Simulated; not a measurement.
# PrTl, r2SCAN: a self-consistent calculation at fixed positions

Program: an electronic-structure code (development build), plane waves with its own PAW datasets. The cell is a known structure type with other elements put in, at an estimated volume. It was generated, and needn't be a real material.

## Input

Lengths are in Å, energies in eV and positions fractional. Keys for the starting density, mixing and convergence are left out.

```yaml
crystal:
  lattice:
    - [3.87665, 0.0, 0.0]
    - [0.0, 3.87665, 0.0]
    - [0.0, 0.0, 3.87665]
  atoms:
    - { symbol: Pr, position: [0.0, 0.0, 0.0] }
    - { symbol: Tl, position: [0.5, 0.5, 0.5] }
kpoints:
  mp_grid: { grid: [5, 5, 5], shift: [0.5, 0.5, 0.5] }
magnetization:
  spin_polarized: false
scf:
  occupations: { method: methfessel_paxton, width: 0.1339 }
hamiltonian:
  pseudopotentials: { kind: paw }
  xc: r2scan
basis:
  ecutwfc: 500
```

## Result

- Free energy: -18406.5100 eV per cell, -9203.2550 eV per atom (its zero depends on the PAW datasets)
- Energy extrapolated to zero smearing: -18406.4980 eV per cell
- Valence electrons: 26
- k-points at the start of the run: 63 (the crystal's symmetry wasn't imposed)
- Spin: not polarised

Electrons near each atom are the smooth valence density's integral over a sphere (radii in Å: Pr 1.40, Tl 1.40). The spheres may overlap, only waves up to 11 Å⁻¹ are summed, and the values aren't ionic charges.

| Atom | Electrons |
|---|---|
| Pr 1 | 10.38 |
| Tl 2 | 11.43 |

Long-wave Fourier components of the smooth valence density, as its integral over the cell times exp(-iG·r), in electrons:

| h k l | d, Å | Re | Im |
|---|---|---|---|
| 0 0 1 | 3.877 | -1.28 | 0.00 |
| 0 1 0 | 3.877 | -1.28 | 0.00 |
| 1 0 0 | 3.877 | -1.28 | 0.00 |
| 0 1 1 | 2.741 | 11.1 | 0.00 |
| 0 1 -1 | 2.741 | 11.1 | 0.00 |
| 1 0 1 | 2.741 | 11.1 | 0.00 |
| 1 0 -1 | 2.741 | 11.1 | 0.00 |
| 1 1 0 | 2.741 | 11.1 | 0.00 |
| 1 -1 0 | 2.741 | 11.1 | 0.00 |
| 1 1 1 | 2.238 | -1.16 | 0.00 |
| 1 1 -1 | 2.238 | -1.19 | 0.00 |
| 1 -1 1 | 2.238 | -1.16 | 0.00 |
| 1 -1 -1 | 2.238 | -1.19 | 0.00 |
| 0 0 2 | 1.938 | 5.76 | 0.00 |

This state isn't known to be the ground state.
